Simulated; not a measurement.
# Cl2Os4, PBE: a self-consistent calculation at fixed positions

Program: an electronic-structure code (development build), plane waves with its own PAW datasets. The cell is a known structure type with other elements put in, then strained and with its atoms displaced. It was generated, and needn't be a real material.

## Input

Lengths are in Å, energies in eV and positions fractional. Keys for the starting density, mixing and convergence are left out.

```yaml
crystal:
  lattice:
    - [0.119001, 3.721306, 3.706896]
    - [3.75539, 0.090002, 3.735895]
    - [3.843889, 3.838804, 0.001503]
  atoms:
    - { symbol: Cl, position: [0.035942, 0.064317, 0.92557] }
    - { symbol: Cl, position: [0.207812, 0.256575, 0.280348] }
    - { symbol: Os, position: [0.645891, 0.614599, 0.63406] }
    - { symbol: Os, position: [0.12726, 0.658976, 0.579467] }
    - { symbol: Os, position: [0.621774, 0.606481, 0.148522] }
    - { symbol: Os, position: [0.621465, 0.121101, 0.639036] }
kpoints:
  mp_grid: { grid: [4, 4, 4], shift: [0.5, 0.5, 0.0] }
magnetization:
  spin_polarized: false
scf:
  occupations: { method: fermi_dirac }
  lower_state_search: "off"
hamiltonian:
  pseudopotentials: { kind: paw }
  xc: pbe
basis:
  ecutwfc: 420
```

## Result

- Free energy: -47687.1983 eV per cell, -7947.8664 eV per atom (its zero depends on the PAW datasets)
- Energy extrapolated to zero smearing: -47687.0518 eV per cell
- Valence electrons: 78
- k-points at the start of the run: 32
- Spin: not polarised

Electrons near each atom are the smooth valence density's integral over a sphere (radii in Å: Cl 1.28, Os 1.40). The spheres may overlap, only waves up to 11 Å⁻¹ are summed, and the values aren't ionic charges.

| Atom | Electrons |
|---|---|
| Cl 1 | 6.14 |
| Cl 2 | 6.13 |
| Os 3 | 14.81 |
| Os 4 | 14.99 |
| Os 5 | 14.84 |
| Os 6 | 14.90 |

Long-wave Fourier components of the smooth valence density, as its integral over the cell times exp(-iG·r), in electrons:

| h k l | d, Å | Re | Im |
|---|---|---|---|
| 1 1 1 | 4.389 | -11.2 | -13.9 |
| 0 0 1 | 4.386 | -15.6 | 11.5 |
| 0 1 0 | 4.251 | -11.7 | 10.1 |
| 1 0 0 | 4.207 | -9.93 | 11.4 |
| 0 1 1 | 3.736 | 2.01 | 1.27 |
| 1 0 1 | 3.731 | -4.44 | 0.44 |
| 1 1 0 | 3.720 | 1.99 | -3.62 |
| 1 1 2 | 2.716 | 5.34 | 4.93 |
| 1 2 1 | 2.647 | 5.16 | -1.33 |
| 0 1 -1 | 2.645 | 3.97 | -7.49 |
| 1 0 -1 | 2.625 | 5.10 | 0.60 |
| 2 1 1 | 2.624 | 5.64 | 1.35 |
| 1 -1 0 | 2.569 | 5.33 | -2.33 |
| 1 2 2 | 2.290 | 8.80 | -13.0 |

This state isn't known to be the ground state.
